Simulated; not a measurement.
# Sb8Au7Eu8, LDA: a self-consistent calculation at fixed positions

Program: an electronic-structure code (development build), plane waves with its own PAW datasets. The cell is a crystal's, with a point defect. It was generated, and needn't be a real material.

## Input

Lengths are in Å, energies in eV and positions fractional. Keys for the starting density, mixing and convergence are left out.

```yaml
crystal:
  lattice:
    - [6.901729, 3.972283, 0.080366]
    - [-4.76451, 8.227509, -0.042731]
    - [0.092449, 0.008536, 8.524734]
  atoms:
    - { symbol: Sb, position: [0.159356, 0.232351, 0.23459] }
    - { symbol: Sb, position: [0.181295, 0.742749, 0.263329] }
    - { symbol: Sb, position: [0.668058, 0.001555, 0.254791] }
    - { symbol: Sb, position: [0.647771, 0.497271, 0.24585] }
    - { symbol: Sb, position: [0.326406, 0.508053, 0.76965] }
    - { symbol: Sb, position: [0.302202, 0.006698, 0.753405] }
    - { symbol: Sb, position: [0.84426, 0.263327, 0.723866] }
    - { symbol: Sb, position: [0.831277, 0.74449, 0.734442] }
    - { symbol: Au, position: [0.176295, 0.237139, 0.772666] }
    - { symbol: Au, position: [0.695609, 0.006907, 0.722056] }
    - { symbol: Au, position: [0.648042, 0.502879, 0.721696] }
    - { symbol: Au, position: [0.322932, 0.484756, 0.210387] }
    - { symbol: Au, position: [0.335641, 0.992652, 0.229116] }
    - { symbol: Au, position: [0.824066, 0.260706, 0.26098] }
    - { symbol: Au, position: [0.829584, 0.767626, 0.237987] }
    - { symbol: Eu, position: [0.016464, 0.004961, 0.980539] }
    - { symbol: Eu, position: [0.002881, 0.518507, 0.021553] }
    - { symbol: Eu, position: [0.526386, 0.761045, 0.007929] }
    - { symbol: Eu, position: [0.541533, 0.257122, 0.989744] }
    - { symbol: Eu, position: [0.984442, 0.010684, 0.462846] }
    - { symbol: Eu, position: [0.985516, 0.500952, 0.497687] }
    - { symbol: Eu, position: [0.526539, 0.745951, 0.501664] }
    - { symbol: Eu, position: [0.483553, 0.245458, 0.513108] }
kpoints:
  mp_grid: { grid: [3, 2, 2], shift: [0.0, 0.0, 0.5] }
magnetization:
  spin_polarized: false
scf:
  occupations: { method: fermi_dirac, width: 0.0594 }
  lower_state_search: "off"
hamiltonian:
  pseudopotentials: { kind: paw }
  xc: lda
basis:
  ecutwfc: 420
```

## Result

- Free energy: -209230.3677 eV per cell, -9096.9725 eV per atom (its zero depends on the PAW datasets)
- Energy extrapolated to zero smearing: -209228.3421 eV per cell
- Valence electrons: 389
- k-points at the start of the run: 6
- Spin: not polarised

Electrons near each atom are the smooth valence density's integral over a sphere (radii in Å: Sb 1.40, Au 1.40, Eu 1.40). The spheres may overlap, only waves up to 11 Å⁻¹ are summed, and the values aren't ionic charges.

| Atom | Electrons |
|---|---|
| Sb 1 | 13.26 |
| Sb 2 | 13.22 |
| Sb 3 | 13.32 |
| Sb 4 | 13.27 |
| Sb 5 | 13.19 |
| Sb 6 | 13.30 |
| Sb 7 | 13.25 |
| Sb 8 | 13.21 |
| Au 9 | 18.03 |
| Au 10 | 17.86 |
| Au 11 | 17.97 |
| Au 12 | 17.94 |
| Au 13 | 17.94 |
| Au 14 | 17.95 |
| Au 15 | 17.93 |
| Eu 16 | 14.73 |
| Eu 17 | 14.69 |
| Eu 18 | 14.69 |
| Eu 19 | 14.68 |
| Eu 20 | 14.73 |
| Eu 21 | 14.69 |
| Eu 22 | 14.70 |
| Eu 23 | 14.67 |

Long-wave Fourier components of the smooth valence density, as its integral over the cell times exp(-iG·r), in electrons:

| h k l | d, Å | Re | Im |
|---|---|---|---|
| 0 1 0 | 9.507 | 2.05 | -19.2 |
| 0 0 1 | 8.523 | 1.76 | -20.2 |
| 1 0 0 | 7.962 | -6.45 | 20.8 |
| 0 1 -1 | 6.375 | -20.8 | 1.96 |
| 0 1 1 | 6.318 | 16.1 | -1.16 |
| 1 -1 0 | 6.112 | 23.5 | 7.97 |
| 1 1 0 | 6.097 | -10.1 | -9.48 |
| 1 0 1 | 5.877 | -12.6 | -24.5 |
| 1 0 -1 | 5.761 | 10.8 | -8.73 |
| 1 -1 1 | 5.017 | 1.17 | 19.6 |
| 1 1 1 | 4.981 | 6.64 | -7.42 |
| 1 1 -1 | 4.936 | -7.98 | 11.4 |
| 1 -1 -1 | 4.918 | 5.80 | -20.2 |
| 0 2 0 | 4.754 | 16.0 | -3.29 |

This state isn't known to be the ground state.
